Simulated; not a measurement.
# Ca4F4C6, PBE: a self-consistent calculation at fixed positions

Program: an electronic-structure code (development build), plane waves with its own PAW datasets. The cell is disordered. It was generated, and needn't be a real material.

## Input

Lengths are in Å, energies in eV and positions fractional. Keys for the starting density, mixing and convergence are left out.

```yaml
crystal:
  lattice:
    - [7.122306, -1.299289, -0.647828]
    - [-0.842818, 6.107194, 2.18302]
    - [0.735973, 0.363433, 5.7785]
  atoms:
    - { symbol: Ca, position: [0.257968, 0.021016, 0.956037] }
    - { symbol: Ca, position: [0.865386, 0.783798, 0.407197] }
    - { symbol: Ca, position: [0.113674, 0.329704, 0.415622] }
    - { symbol: Ca, position: [0.609329, 0.781309, 0.913814] }
    - { symbol: F, position: [0.26818, 0.001639, 0.50994] }
    - { symbol: F, position: [0.425407, 0.317673, 0.169883] }
    - { symbol: F, position: [0.42867, 0.903101, 0.36316] }
    - { symbol: F, position: [0.509747, 0.498417, 0.398435] }
    - { symbol: C, position: [0.570579, 0.423835, 0.749532] }
    - { symbol: C, position: [0.682793, 0.105577, 0.405041] }
    - { symbol: C, position: [0.052202, 0.589825, 0.951208] }
    - { symbol: C, position: [0.187481, 0.668579, 0.599224] }
    - { symbol: C, position: [0.643898, 0.16745, 0.032942] }
    - { symbol: C, position: [0.94219, 0.230647, 0.03098] }
kpoints:
  mp_grid: { grid: [3, 3, 4], shift: [0.0, 0.5, 0.0] }
magnetization:
  spin_polarized: false
scf:
  occupations: { method: fermi_dirac }
  lower_state_search: "off"
hamiltonian:
  pseudopotentials: { kind: paw }
  xc: pbe
basis:
  ecutwfc: 420
```

## Result

- Free energy: -11983.8287 eV per cell, -855.9878 eV per atom (its zero depends on the PAW datasets)
- Energy extrapolated to zero smearing: -11983.7380 eV per cell
- Valence electrons: 92
- k-points at the start of the run: 19
- Spin: not polarised

Electrons near each atom are the smooth valence density's integral over a sphere (radii in Å: Ca 1.40, F 0.96, C 1.06). The spheres may overlap, only waves up to 11 Å⁻¹ are summed, and the values aren't ionic charges.

| Atom | Electrons |
|---|---|
| Ca 1 | 8.36 |
| Ca 2 | 8.39 |
| Ca 3 | 8.33 |
| Ca 4 | 8.30 |
| F 5 | 6.65 |
| F 6 | 6.61 |
| F 7 | 6.62 |
| F 8 | 6.62 |
| C 9 | 3.14 |
| C 10 | 3.09 |
| C 11 | 3.19 |
| C 12 | 3.13 |
| C 13 | 3.17 |
| C 14 | 3.20 |

Long-wave Fourier components of the smooth valence density, as its integral over the cell times exp(-iG·r), in electrons:

| h k l | d, Å | Re | Im |
|---|---|---|---|
| 1 0 0 | 6.786 | -13.3 | -10.1 |
| 0 1 0 | 5.668 | 7.00 | -0.19 |
| 1 -1 0 | 5.404 | 5.82 | -5.81 |
| 0 0 1 | 5.343 | -7.50 | -13.2 |
| 0 1 1 | 5.024 | -5.50 | -5.40 |
| 1 0 1 | 4.580 | -4.08 | 9.08 |
| 1 -1 -1 | 4.394 | -4.60 | 4.02 |
| 1 0 -1 | 3.898 | -1.57 | 0.96 |
| 1 1 1 | 3.756 | 6.10 | 1.89 |
| 1 1 0 | 3.741 | -8.44 | -5.54 |
| 2 -1 0 | 3.518 | -16.7 | 11.2 |
| 1 -1 1 | 3.396 | -1.27 | -3.91 |
| 2 0 0 | 3.393 | 4.03 | -3.63 |
| 0 1 -1 | 3.285 | 8.60 | -4.80 |

This state isn't known to be the ground state.
